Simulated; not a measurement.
# SiC2N2H8, BLYP: a self-consistent calculation at fixed positions

Program: an electronic-structure code (development build), plane waves with its own PAW datasets. The system is an isolated atom, molecule or cluster in a periodic box.

## Input

Lengths are in Å, energies in eV and positions fractional. Keys for the starting density, mixing and convergence are left out.

```yaml
crystal:
  lattice:
    - [10.464186, 0.0, 0.0]
    - [0.0, 11.109036, 0.0]
    - [0.0, 0.0, 11.809417]
  atoms:
    - { symbol: Si, position: [0.527498005, 0.407828698, 0.472783315] }
    - { symbol: C, position: [0.477942009, 0.458766848, 0.592890678] }
    - { symbol: "N", position: [0.571020622, 0.507583395, 0.668345685] }
    - { symbol: C, position: [0.58602026, 0.627459162, 0.640918871] }
    - { symbol: "N", position: [0.39779097, 0.340145255, 0.374207418] }
    - { symbol: H, position: [0.648819673, 0.422929205, 0.429828527] }
    - { symbol: H, position: [0.375918356, 0.442029286, 0.619529415] }
    - { symbol: H, position: [0.659033276, 0.473817449, 0.655339579] }
    - { symbol: H, position: [0.647718603, 0.678825485, 0.697873377] }
    - { symbol: H, position: [0.490179849, 0.673899633, 0.645387338] }
    - { symbol: H, position: [0.615182867, 0.644779896, 0.55734879] }
    - { symbol: H, position: [0.450542212, 0.321174515, 0.302126623] }
    - { symbol: H, position: [0.340966724, 0.406103434, 0.351805112] }
kpoints:
  mp_grid: { grid: [1, 1, 1], shift: [0.0, 0.0, 0.0] }
magnetization:
  spin_polarized: false
scf:
  occupations: { method: fermi_dirac }
  lower_state_search: "off"
hamiltonian:
  pseudopotentials: { kind: paw }
  xc: blyp
basis:
  ecutwfc: 420
```

## Result

- Free energy: -2039.6893 eV per cell, -156.8992 eV per atom (its zero depends on the PAW datasets)
- Energy extrapolated to zero smearing: -2039.6893 eV per cell
- Valence electrons: 30
- k-points at the start of the run: 1
- Spin: not polarised

Electrons near each atom are the smooth valence density's integral over a sphere (radii in Å: Si 1.40, C 1.06, N 1.02, H 0.66). The spheres may overlap, only waves up to 11 Å⁻¹ are summed, and the values aren't ionic charges.

| Atom | Electrons |
|---|---|
| Si 1 | 4.42 |
| C 2 | 4.53 |
| N 3 | 5.64 |
| C 4 | 4.90 |
| N 5 | 5.26 |
| H 6 | 0.78 |
| H 7 | 0.82 |
| H 8 | 1.00 |
| H 9 | 0.89 |
| H 10 | 0.85 |
| H 11 | 0.95 |
| H 12 | 0.93 |
| H 13 | 1.03 |

Long-wave Fourier components of the smooth valence density, as its integral over the cell times exp(-iG·r), in electrons:

| h k l | d, Å | Re | Im |
|---|---|---|---|
| 0 0 1 | 11.809 | -19.9 | 6.75 |
| 0 1 0 | 11.109 | -22.2 | -3.97 |
| 1 0 0 | 10.464 | -24.4 | 2.25 |
| 0 1 1 | 8.092 | 7.21 | -3.37 |
| 0 1 -1 | 8.092 | 22.4 | 10.3 |
| 1 0 1 | 7.832 | 9.74 | -7.05 |
| 1 0 -1 | 7.832 | 22.8 | 4.95 |
| 1 1 0 | 7.617 | 12.9 | 0.63 |
| 1 -1 0 | 7.617 | 23.5 | -5.70 |
| 1 1 1 | 6.401 | 1.16 | 4.70 |
| 1 1 -1 | 6.401 | -19.2 | -7.61 |
| 1 -1 1 | 6.401 | -17.0 | 9.99 |
| 1 -1 -1 | 6.401 | -13.8 | -1.85 |
| 0 0 2 | 5.905 | 0.15 | -6.46 |

This state isn't known to be the ground state.
